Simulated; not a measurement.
# Na3SO4F, a composed functional: a self-consistent calculation at fixed positions

Program: an electronic-structure code (development build), plane waves with its own PAW datasets. The cell is a known structure type with other elements put in, at an estimated volume, with no exact symmetry. It was generated, and needn't be a real material.

## Input

Lengths are in Å, energies in eV and positions fractional. Keys for the starting density, mixing and convergence are left out.

```yaml
crystal:
  lattice:
    - [5.02101163, 0.12761263, -0.04109361]
    - [-0.03016763, 4.87934484, 0.11158764]
    - [-0.20290601, -0.05213926, 4.71978884]
  atoms:
    - { symbol: Na, position: [0.533677, 0.498265, 0.992966] }
    - { symbol: Na, position: [0.997771, 0.50552, 0.476183] }
    - { symbol: Na, position: [0.474117, 0.017193, 0.498078] }
    - { symbol: S, position: [0.493434, 0.500619, 0.527694] }
    - { symbol: O, position: [0.325291, 0.328085, 0.313359] }
    - { symbol: O, position: [0.666576, 0.667235, 0.332505] }
    - { symbol: O, position: [0.330102, 0.699871, 0.663934] }
    - { symbol: O, position: [0.656401, 0.323723, 0.668114] }
    - { symbol: F, position: [0.987702, 0.00779, 0.998615] }
kpoints:
  mp_grid: { grid: [4, 4, 4], shift: [0.5, 0.0, 0.5] }
magnetization:
  spin_polarized: false
scf:
  occupations: { method: gaussian, width: 0.222 }
  lower_state_search: "off"
hamiltonian:
  pseudopotentials: { kind: paw }
  xc: { exchange: { slater: 0.79, rpw86: 0.21 }, correlation: pbe }
basis:
  ecutwfc: 420
```

## Result

- Free energy: -8256.2971 eV per cell, -917.3663 eV per atom (its zero depends on the PAW datasets)
- Energy extrapolated to zero smearing: -8256.2971 eV per cell
- Valence electrons: 64
- k-points at the start of the run: 32
- Spin: not polarised

Electrons near each atom are the smooth valence density's integral over a sphere (radii in Å: Na 1.40, S 1.32, O 0.95, F 0.96). The spheres may overlap, only waves up to 11 Å⁻¹ are summed, and the values aren't ionic charges.

| Atom | Electrons |
|---|---|
| Na 1 | 9.63 |
| Na 2 | 9.13 |
| Na 3 | 9.68 |
| S 4 | 10.98 |
| O 5 | 5.92 |
| O 6 | 5.96 |
| O 7 | 6.03 |
| O 8 | 6.24 |
| F 9 | 6.58 |

Long-wave Fourier components of the smooth valence density, as its integral over the cell times exp(-iG·r), in electrons:

| h k l | d, Å | Re | Im |
|---|---|---|---|
| 1 0 0 | 5.015 | -15.8 | 0.45 |
| 0 1 0 | 4.879 | -14.5 | -0.69 |
| 0 0 1 | 4.718 | -15.0 | -0.68 |
| 1 1 0 | 3.532 | 6.16 | -1.87 |
| 1 0 -1 | 3.528 | 6.92 | 4.77 |
| 1 -1 0 | 3.463 | 5.97 | -3.44 |
| 0 1 1 | 3.414 | 5.19 | 0.77 |
| 0 1 -1 | 3.370 | 5.95 | -1.81 |
| 1 0 1 | 3.351 | 6.09 | 1.01 |
| 1 1 -1 | 2.865 | 20.2 | -13.8 |
| 1 -1 -1 | 2.854 | 20.4 | 11.9 |
| 1 1 1 | 2.792 | 20.6 | 12.8 |
| 1 -1 1 | 2.734 | 21.4 | -8.75 |
| 2 0 0 | 2.508 | 16.3 | -0.09 |

This state isn't known to be the ground state.
